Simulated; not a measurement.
# WMo2Br6, r2SCAN: a self-consistent calculation at fixed positions

Program: an electronic-structure code (development build), plane waves with its own PAW datasets. The cell is a known structure type with other elements put in, at an estimated volume. It was generated, and needn't be a real material.

## Input

Lengths are in Å, energies in eV and positions fractional. Keys for the starting density, mixing and convergence are left out.

```yaml
crystal:
  lattice:
    - [0.0, 4.858767, 4.858767]
    - [4.858767, 0.0, 4.858767]
    - [4.858767, 4.858767, 0.0]
  atoms:
    - { symbol: W, position: [0.0, 0.0, 0.0] }
    - { symbol: Mo, position: [0.25, 0.25, 0.25] }
    - { symbol: Mo, position: [0.75, 0.75, 0.75] }
    - { symbol: Br, position: [0.237, 0.763, 0.763] }
    - { symbol: Br, position: [0.763, 0.237, 0.763] }
    - { symbol: Br, position: [0.763, 0.237, 0.237] }
    - { symbol: Br, position: [0.237, 0.763, 0.237] }
    - { symbol: Br, position: [0.763, 0.763, 0.237] }
    - { symbol: Br, position: [0.237, 0.237, 0.763] }
kpoints:
  mp_grid: { grid: [3, 3, 3], shift: [0.0, 0.0, 0.0] }
magnetization:
  spin_polarized: false
scf:
  occupations: { method: fermi_dirac }
  lower_state_search: "off"
hamiltonian:
  pseudopotentials: { kind: paw }
  xc: r2scan
basis:
  ecutwfc: 500
```

## Result

- Free energy: -37078.2199 eV per cell, -4119.8022 eV per atom (its zero depends on the PAW datasets)
- Energy extrapolated to zero smearing: -37077.8625 eV per cell
- Valence electrons: 84
- k-points at the start of the run: 4
- Spin: not polarised

Electrons near each atom are the smooth valence density's integral over a sphere (radii in Å: W 1.40, Mo 1.40, Br 1.40). The spheres may overlap, only waves up to 11 Å⁻¹ are summed, and the values aren't ionic charges.

| Atom | Electrons |
|---|---|
| W 1 | 13.36 |
| Mo 2 | 12.05 |
| Mo 3 | 12.05 |
| Br 4 | 6.30 |
| Br 5 | 6.30 |
| Br 6 | 6.30 |
| Br 7 | 6.30 |
| Br 8 | 6.30 |
| Br 9 | 6.30 |

Long-wave Fourier components of the smooth valence density, as its integral over the cell times exp(-iG·r), in electrons:

| h k l | d, Å | Re | Im |
|---|---|---|---|
| 0 1 0 | 5.610 | 14.0 | 0.00 |
| 1 0 0 | 5.610 | 14.0 | 0.00 |
| 1 1 1 | 5.610 | 14.0 | 0.00 |
| 0 0 1 | 5.610 | 14.0 | 0.00 |
| 0 1 1 | 4.859 | -0.80 | 0.00 |
| 1 0 1 | 4.859 | -0.80 | 0.00 |
| 1 1 0 | 4.859 | -0.80 | 0.00 |
| 1 -1 0 | 3.436 | 18.8 | 0.00 |
| 1 2 1 | 3.436 | 18.8 | 0.00 |
| 2 1 1 | 3.436 | 18.8 | 0.00 |
| 0 1 -1 | 3.436 | 18.8 | 0.00 |
| 1 0 -1 | 3.436 | 18.8 | 0.00 |
| 1 1 2 | 3.436 | 18.8 | 0.00 |
| 0 2 1 | 2.930 | 6.79 | 0.00 |

This state isn't known to be the ground state.
